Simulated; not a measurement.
# Cu2Cr4Se8, PBE: a self-consistent calculation at fixed positions

Program: an electronic-structure code (development build), plane waves with its own PAW datasets. The cell is strained, with displaced atoms. It was generated, and needn't be a real material.

## Input

Lengths are in Å, energies in eV and positions fractional. Keys for the starting density, mixing and convergence are left out.

```yaml
crystal:
  lattice:
    - [0.001177, 5.010411, 5.010048]
    - [5.012717, -0.000869, 5.012094]
    - [5.011041, 5.010781, 0.000807]
  atoms:
    - { symbol: Cu, position: [0.134989, 0.105972, 0.129111] }
    - { symbol: Cu, position: [0.880363, 0.871054, 0.875065] }
    - { symbol: Cr, position: [0.512411, 0.512934, 0.482329] }
    - { symbol: Cr, position: [0.009398, 0.492305, 0.494656] }
    - { symbol: Cr, position: [0.495813, 0.500458, 0.006208] }
    - { symbol: Cr, position: [0.499906, 0.997869, 0.500771] }
    - { symbol: Se, position: [0.24779, 0.267222, 0.249628] }
    - { symbol: Se, position: [0.262862, 0.741978, 0.75136] }
    - { symbol: Se, position: [0.252534, 0.251104, 0.736626] }
    - { symbol: Se, position: [0.728888, 0.270365, 0.75053] }
    - { symbol: Se, position: [0.724279, 0.252815, 0.265801] }
    - { symbol: Se, position: [0.749899, 0.743418, 0.723745] }
    - { symbol: Se, position: [0.261368, 0.735237, 0.251826] }
    - { symbol: Se, position: [0.743681, 0.749892, 0.270407] }
kpoints:
  mp_grid: { grid: [3, 3, 3], shift: [0.0, 0.0, 0.0] }
magnetization:
  spin_polarized: false
scf:
  occupations: { method: fermi_dirac }
  lower_state_search: "off"
hamiltonian:
  pseudopotentials: { kind: paw }
  xc: pbe
basis:
  ecutwfc: 420
```

## Result

- Free energy: -70516.3760 eV per cell, -5036.8840 eV per atom (its zero depends on the PAW datasets)
- Energy extrapolated to zero smearing: -70516.0195 eV per cell
- Valence electrons: 222
- k-points at the start of the run: 14
- Spin: not polarised

Electrons near each atom are the smooth valence density's integral over a sphere (radii in Å: Cu 1.40, Cr 1.40, Se 1.40). The spheres may overlap, only waves up to 11 Å⁻¹ are summed, and the values aren't ionic charges.

| Atom | Electrons |
|---|---|
| Cu 1 | 19.09 |
| Cu 2 | 18.97 |
| Cr 3 | 13.62 |
| Cr 4 | 13.62 |
| Cr 5 | 13.63 |
| Cr 6 | 13.65 |
| Se 7 | 15.28 |
| Se 8 | 15.28 |
| Se 9 | 15.21 |
| Se 10 | 15.22 |
| Se 11 | 15.24 |
| Se 12 | 15.23 |
| Se 13 | 15.39 |
| Se 14 | 15.31 |

Long-wave Fourier components of the smooth valence density, as its integral over the cell times exp(-iG·r), in electrons:

| h k l | d, Å | Re | Im |
|---|---|---|---|
| 0 1 0 | 5.788 | -5.13 | 2.58 |
| 1 1 1 | 5.787 | 8.10 | 0.76 |
| 0 0 1 | 5.785 | -6.90 | -2.56 |
| 1 0 0 | 5.785 | -7.24 | -1.51 |
| 0 1 1 | 5.011 | 1.30 | 0.10 |
| 1 0 1 | 5.011 | -0.74 | -2.90 |
| 1 1 0 | 5.011 | 0.90 | 0.75 |
| 1 2 1 | 3.544 | -31.6 | -4.03 |
| 0 1 -1 | 3.544 | 30.7 | -1.07 |
| 1 -1 0 | 3.544 | 31.5 | -2.53 |
| 1 1 2 | 3.543 | -32.2 | 3.26 |
| 2 1 1 | 3.543 | -31.5 | 1.01 |
| 1 0 -1 | 3.542 | 31.2 | -6.66 |
| 0 2 1 | 3.022 | -32.5 | -3.66 |

This state isn't known to be the ground state.
